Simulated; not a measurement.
# Sm4Se3N2, PBE: a self-consistent calculation at fixed positions

Program: an electronic-structure code (development build), plane waves with its own PAW datasets. The cell is a known structure type with other elements put in, at an estimated volume. It was generated, and needn't be a real material.

## Input

Lengths are in Å, energies in eV and positions fractional. Keys for the starting density, mixing and convergence are left out.

```yaml
crystal:
  lattice:
    - [0.0, 3.95986003, 0.0]
    - [6.69631077, -1.97992952, 0.0]
    - [0.03314157, 1.97992952, -7.91350316]
  atoms:
    - { symbol: Sm, position: [0.11416, 0.86915, 0.64083] }
    - { symbol: Sm, position: [0.88584, 0.13085, 0.35917] }
    - { symbol: Se, position: [0.0, 0.0, 0.0] }
    - { symbol: "N", position: [0.2887, 0.9376, 0.3602] }
    - { symbol: "N", position: [0.7113, 0.0624, 0.6398] }
    - { symbol: Se, position: [0.39381, 0.55982, 0.7722] }
    - { symbol: Se, position: [0.60619, 0.44018, 0.2278] }
    - { symbol: Sm, position: [0.29206, 0.73251, 0.14839] }
    - { symbol: Sm, position: [0.70794, 0.26749, 0.85161] }
kpoints:
  mp_grid: { grid: [5, 3, 3], shift: [0.5, 0.0, 0.5] }
magnetization:
  spin_polarized: true
scf:
  occupations: { method: gaussian, width: 0.0904 }
hamiltonian:
  pseudopotentials: { kind: paw }
  xc: pbe
total_charge: 1
basis:
  ecutwfc: 420
```

## Result

- Free energy: -50176.5900 eV per cell, -5575.1767 eV per atom (its zero depends on the PAW datasets)
- Energy extrapolated to zero smearing: -50176.5220 eV per cell
- Valence electrons: 121
- k-points at the start of the run: 23
- Spin: collinear
- Total spin moment of the cell: about 19.0 μB

Electrons near each atom are the smooth valence density's integral over a sphere (radii in Å: Sm 1.40, Se 1.40, N 1.02). The spheres may overlap, only waves up to 11 Å⁻¹ are summed, and the values aren't ionic charges. The spin moments are the program's own, from other spheres that don't overlap.

| Atom | Electrons | Spin moment, μB |
|---|---|---|
| Sm 1 | 13.75 | 4.92 |
| Sm 2 | 13.75 | 4.92 |
| Se 3 | 15.13 | -0.18 |
| N 4 | 4.83 | -0.43 |
| N 5 | 4.83 | -0.43 |
| Se 6 | 15.03 | -0.22 |
| Se 7 | 15.03 | -0.22 |
| Sm 8 | 13.76 | 4.93 |
| Sm 9 | 13.76 | 4.93 |

Long-wave Fourier components of the smooth valence density, as its integral over the cell times exp(-iG·r), in electrons:

| h k l | d, Å | Re | Im |
|---|---|---|---|
| 0 0 1 | 7.913 | 12.0 | 0.00 |
| 0 1 0 | 6.696 | 11.8 | 0.00 |
| 0 1 1 | 5.122 | -9.15 | 0.00 |
| 0 1 -1 | 5.101 | -5.74 | 0.00 |
| 0 0 2 | 3.957 | -23.8 | 0.00 |
| 1 0 1 | 3.693 | 1.40 | 0.00 |
| 1 -1 0 | 3.693 | 1.40 | 0.00 |
| 1 0 0 | 3.692 | 1.08 | 0.00 |
| 1 -1 1 | 3.692 | 1.09 | 0.00 |
| 0 1 2 | 3.413 | 56.7 | 0.00 |
| 0 1 -2 | 3.400 | 2.62 | 0.00 |
| 0 2 0 | 3.348 | 14.3 | 0.00 |
| 0 2 1 | 3.088 | 2.60 | 0.00 |
| 1 0 2 | 3.084 | 9.62 | 0.00 |

A later search on this cell and these settings reached a state 1.4 meV per atom lower, so the state above isn't the ground state. An open f shell has many self-consistent states, and a run often ends in a higher one.
